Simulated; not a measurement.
# PrB2, PBE: a self-consistent calculation at fixed positions

Program: an electronic-structure code (development build), plane waves with its own PAW datasets. The cell is a known structure type with other elements put in, then strained and with its atoms displaced. It was generated, and needn't be a real material.

## Input

Lengths are in Å, energies in eV and positions fractional. Keys for the starting density, mixing and convergence are left out.

```yaml
crystal:
  lattice:
    - [3.597055, 0.038068, 0.037308]
    - [-1.76556, 3.16543, -0.033044]
    - [0.03768, -0.016782, 3.640091]
  atoms:
    - { symbol: Pr, position: [0.062695, 0.947242, 0.083762] }
    - { symbol: B, position: [0.292514, 0.630704, 0.475411] }
    - { symbol: B, position: [0.721576, 0.327186, 0.566928] }
kpoints:
  mp_grid: { grid: [6, 6, 5], shift: [0.5, 0.5, 0.5] }
magnetization:
  spin_polarized: false
scf:
  occupations: { method: fermi_dirac }
  lower_state_search: "off"
hamiltonian:
  pseudopotentials: { kind: paw }
  xc: pbe
basis:
  ecutwfc: 420
```

## Result

- Free energy: -7245.7488 eV per cell, -2415.2496 eV per atom (its zero depends on the PAW datasets)
- Energy extrapolated to zero smearing: -7245.6220 eV per cell
- Valence electrons: 19
- k-points at the start of the run: 90
- Spin: not polarised

Electrons near each atom are the smooth valence density's integral over a sphere (radii in Å: Pr 1.40, B 1.15). The spheres may overlap, only waves up to 11 Å⁻¹ are summed, and the values aren't ionic charges.

| Atom | Electrons |
|---|---|
| Pr 1 | 10.66 |
| B 2 | 2.83 |
| B 3 | 2.68 |

Long-wave Fourier components of the smooth valence density, as its integral over the cell times exp(-iG·r), in electrons:

| h k l | d, Å | Re | Im |
|---|---|---|---|
| 0 0 1 | 3.639 | 2.81 | -3.23 |
| 0 1 0 | 3.184 | 3.93 | 1.75 |
| 1 0 0 | 3.160 | 4.88 | -2.30 |
| 1 -1 0 | 3.103 | 2.37 | -3.59 |
| 0 1 -1 | 2.408 | 2.93 | 2.90 |
| 1 0 1 | 2.402 | 2.06 | -2.88 |
| 1 -1 1 | 2.388 | 2.61 | -3.88 |
| 0 1 1 | 2.385 | 4.98 | -0.73 |
| 1 0 -1 | 2.370 | 4.42 | 0.58 |
| 1 -1 -1 | 2.335 | 4.08 | -0.75 |
| 1 1 0 | 1.845 | 2.25 | -0.05 |
| 0 0 2 | 1.820 | 1.15 | -1.47 |
| 1 -2 0 | 1.811 | 1.31 | -1.55 |
| 2 -1 0 | 1.798 | 1.03 | -1.47 |

This state isn't known to be the ground state.
